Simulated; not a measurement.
# Hf2B2Te2, PBE: a self-consistent calculation at fixed positions

Program: an electronic-structure code (development build), plane waves with its own PAW datasets. The cell is a known structure type with other elements put in, then strained and with its atoms displaced. It was generated, and needn't be a real material.

## Input

Lengths are in Å, energies in eV and positions fractional. Keys for the starting density, mixing and convergence are left out.

```yaml
crystal:
  lattice:
    - [3.607788, 0.003269, -0.018787]
    - [0.003269, 3.59137, 0.003275]
    - [-0.049808, 0.008683, 9.543799]
  atoms:
    - { symbol: Hf, position: [0.971534, 0.524051, 0.233973] }
    - { symbol: Hf, position: [0.545152, 0.000532, 0.785207] }
    - { symbol: B, position: [0.983208, 0.064198, 0.988934] }
    - { symbol: B, position: [0.502892, 0.492118, 0.988664] }
    - { symbol: Te, position: [0.048957, 0.469613, 0.644805] }
    - { symbol: Te, position: [0.48346, 0.006267, 0.34611] }
kpoints:
  mp_grid: { grid: [5, 5, 2], shift: [0.5, 0.0, 0.5] }
magnetization:
  spin_polarized: false
scf:
  occupations: { method: fermi_dirac }
  lower_state_search: "off"
hamiltonian:
  pseudopotentials: { kind: paw }
  xc: pbe
basis:
  ecutwfc: 420
```

## Result

- Free energy: -45713.0623 eV per cell, -7618.8437 eV per atom (its zero depends on the PAW datasets)
- Energy extrapolated to zero smearing: -45713.0033 eV per cell
- Valence electrons: 90
- k-points at the start of the run: 25
- Spin: not polarised

Electrons near each atom are the smooth valence density's integral over a sphere (radii in Å: Hf 1.40, B 1.15, Te 1.40). The spheres may overlap, only waves up to 11 Å⁻¹ are summed, and the values aren't ionic charges.

| Atom | Electrons |
|---|---|
| Hf 1 | 23.98 |
| Hf 2 | 23.97 |
| B 3 | 2.26 |
| B 4 | 2.24 |
| Te 5 | 14.31 |
| Te 6 | 14.42 |

Long-wave Fourier components of the smooth valence density, as its integral over the cell times exp(-iG·r), in electrons:

| h k l | d, Å | Re | Im |
|---|---|---|---|
| 0 0 1 | 9.543 | -4.24 | -0.58 |
| 0 0 2 | 4.772 | -44.1 | 5.12 |
| 1 0 0 | 3.608 | -0.02 | 4.65 |
| 0 1 0 | 3.591 | 0.30 | -0.43 |
| 1 0 -1 | 3.386 | -2.12 | 23.6 |
| 0 1 1 | 3.363 | 6.64 | 20.8 |
| 1 0 1 | 3.363 | -2.53 | -15.1 |
| 0 1 -1 | 3.359 | -1.63 | -18.8 |
| 0 0 3 | 3.181 | 4.78 | 5.26 |
| 1 0 -2 | 2.892 | 2.71 | 21.1 |
| 0 1 2 | 2.872 | -0.78 | 25.2 |
| 0 1 -2 | 2.867 | 0.75 | -29.9 |
| 1 0 2 | 2.863 | -3.81 | -32.9 |
| 1 1 0 | 2.547 | -44.2 | 4.10 |

This state isn't known to be the ground state.
